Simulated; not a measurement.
# CsCuMo2O8, r2SCAN: a self-consistent calculation at fixed positions

Program: an electronic-structure code (development build), plane waves with its own PAW datasets. The cell is a known structure type with other elements put in, at an estimated volume. It was generated, and needn't be a real material.

## Input

Lengths are in Å, energies in eV and positions fractional. Keys for the starting density, mixing and convergence are left out.

```yaml
crystal:
  lattice:
    - [5.464115, 0.0, 0.0]
    - [-2.732057, 4.732065, 0.0]
    - [0.0, 0.0, 7.911203]
  atoms:
    - { symbol: Cs, position: [0.0, 0.0, 0.0] }
    - { symbol: Cu, position: [0.0, 0.0, 0.5] }
    - { symbol: Mo, position: [0.3333, 0.6667, 0.70401] }
    - { symbol: Mo, position: [0.6667, 0.3333, 0.29599] }
    - { symbol: O, position: [0.3333, 0.6667, 0.9182] }
    - { symbol: O, position: [0.6667, 0.3333, 0.0818] }
    - { symbol: O, position: [0.1585, 0.317, 0.6377] }
    - { symbol: O, position: [0.683, 0.8415, 0.6377] }
    - { symbol: O, position: [0.1585, 0.8415, 0.6377] }
    - { symbol: O, position: [0.317, 0.1585, 0.3623] }
    - { symbol: O, position: [0.8415, 0.683, 0.3623] }
    - { symbol: O, position: [0.8415, 0.1585, 0.3623] }
kpoints:
  mp_grid: { grid: [4, 4, 3], shift: [0.0, 0.0, 0.5] }
magnetization:
  spin_polarized: false
scf:
  occupations: { method: fermi_dirac }
  lower_state_search: "off"
hamiltonian:
  pseudopotentials: { kind: paw }
  xc: r2scan
basis:
  ecutwfc: 500
```

## Result

- Free energy: -26800.4921 eV per cell, -2233.3743 eV per atom (its zero depends on the PAW datasets)
- Energy extrapolated to zero smearing: -26800.3570 eV per cell
- Valence electrons: 104
- k-points at the start of the run: 17
- Spin: not polarised

Electrons near each atom are the smooth valence density's integral over a sphere (radii in Å: Cs 1.40, Cu 1.40, Mo 1.40, O 0.95). The spheres may overlap, only waves up to 11 Å⁻¹ are summed, and the values aren't ionic charges.

| Atom | Electrons |
|---|---|
| Cs 1 | 6.69 |
| Cu 2 | 20.29 |
| Mo 3 | 14.93 |
| Mo 4 | 14.93 |
| O 5 | 5.80 |
| O 6 | 5.80 |
| O 7 | 5.84 |
| O 8 | 5.84 |
| O 9 | 5.84 |
| O 10 | 5.84 |
| O 11 | 5.84 |
| O 12 | 5.84 |

Long-wave Fourier components of the smooth valence density, as its integral over the cell times exp(-iG·r), in electrons:

| h k l | d, Å | Re | Im |
|---|---|---|---|
| 0 0 1 | 7.911 | -30.0 | 0.00 |
| 1 0 0 | 4.732 | 13.7 | 0.00 |
| 0 1 0 | 4.732 | 13.7 | 0.00 |
| 1 -1 0 | 4.732 | 13.7 | 0.00 |
| 0 1 1 | 4.061 | -43.8 | 0.00 |
| 0 1 -1 | 4.061 | 8.81 | 0.00 |
| 1 0 1 | 4.061 | 8.81 | 0.00 |
| 1 0 -1 | 4.061 | -43.8 | 0.00 |
| 1 -1 1 | 4.061 | -43.8 | 0.00 |
| 1 -1 -1 | 4.061 | 8.79 | 0.00 |
| 0 0 2 | 3.956 | 5.20 | 0.00 |
| 0 1 2 | 3.035 | 27.7 | 0.00 |
| 0 1 -2 | 3.035 | 13.1 | 0.00 |
| 1 0 2 | 3.035 | 13.1 | 0.00 |

This state isn't known to be the ground state.
